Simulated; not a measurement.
# Co9Ca3, r2SCAN: a self-consistent calculation at fixed positions

Program: an electronic-structure code (development build), plane waves with its own PAW datasets. The cell is a known structure type with other elements put in, then strained and with its atoms displaced. It was generated, and needn't be a real material.

## Input

Lengths are in Å, energies in eV and positions fractional. Keys for the starting density, mixing and convergence are left out.

```yaml
crystal:
  lattice:
    - [2.679704, 4.606549, -0.003357]
    - [-2.66167, 4.596137, 0.010751]
    - [-2.684791, 1.533749, 6.396048]
  atoms:
    - { symbol: Co, position: [0.511918, 0.482534, 0.998016] }
    - { symbol: Co, position: [0.022187, 0.469025, 0.019319] }
    - { symbol: Co, position: [0.50514, 0.037181, 0.975704] }
    - { symbol: Co, position: [0.731466, 0.577433, 0.66011] }
    - { symbol: Co, position: [0.725169, 0.043897, 0.693635] }
    - { symbol: Co, position: [0.216281, 0.050346, 0.649921] }
    - { symbol: Co, position: [0.288502, 0.387689, 0.348766] }
    - { symbol: Co, position: [0.773744, 0.943563, 0.338971] }
    - { symbol: Co, position: [0.256188, 0.989656, 0.3317] }
    - { symbol: Ca, position: [0.031827, 0.983152, 0.995394] }
    - { symbol: Ca, position: [0.254001, 0.521973, 0.673793] }
    - { symbol: Ca, position: [0.812431, 0.423186, 0.347465] }
kpoints:
  mp_grid: { grid: [4, 4, 3], shift: [0.5, 0.0, 0.5] }
magnetization:
  spin_polarized: false
scf:
  occupations: { method: gaussian, width: 0.0136 }
  lower_state_search: "off"
hamiltonian:
  pseudopotentials: { kind: paw }
  xc: r2scan
basis:
  ecutwfc: 500
```

## Result

- Free energy: -51636.0790 eV per cell, -4303.0066 eV per atom (its zero depends on the PAW datasets)
- Energy extrapolated to zero smearing: -51636.0782 eV per cell
- Valence electrons: 183
- k-points at the start of the run: 24
- Spin: not polarised

Electrons near each atom are the smooth valence density's integral over a sphere (radii in Å: Co 1.39, Ca 1.40). The spheres may overlap, only waves up to 11 Å⁻¹ are summed, and the values aren't ionic charges.

| Atom | Electrons |
|---|---|
| Co 1 | 16.69 |
| Co 2 | 16.81 |
| Co 3 | 16.83 |
| Co 4 | 16.73 |
| Co 5 | 16.79 |
| Co 6 | 16.90 |
| Co 7 | 16.88 |
| Co 8 | 16.72 |
| Co 9 | 16.93 |
| Ca 10 | 9.09 |
| Ca 11 | 9.20 |
| Ca 12 | 9.21 |

Long-wave Fourier components of the smooth valence density, as its integral over the cell times exp(-iG·r), in electrons:

| h k l | d, Å | Re | Im |
|---|---|---|---|
| 0 0 1 | 6.388 | -1.76 | 2.48 |
| 1 0 0 | 4.494 | -7.57 | -2.21 |
| 0 1 1 | 4.489 | -18.9 | -1.71 |
| 1 1 0 | 4.473 | -19.2 | 1.92 |
| 1 0 -1 | 4.173 | 6.48 | 6.90 |
| 1 1 1 | 4.151 | 7.42 | 10.4 |
| 0 1 0 | 4.147 | 11.0 | -14.4 |
| 0 1 2 | 3.332 | -13.3 | 6.14 |
| 1 0 1 | 3.322 | -21.5 | -4.32 |
| 1 1 -1 | 3.316 | -6.41 | 2.30 |
| 0 0 2 | 3.194 | 2.46 | 4.73 |
| 1 0 -2 | 2.957 | -14.6 | 0.17 |
| 1 1 2 | 2.947 | -18.9 | -5.27 |
| 0 1 -1 | 2.940 | -10.2 | -3.54 |

This state isn't known to be the ground state.
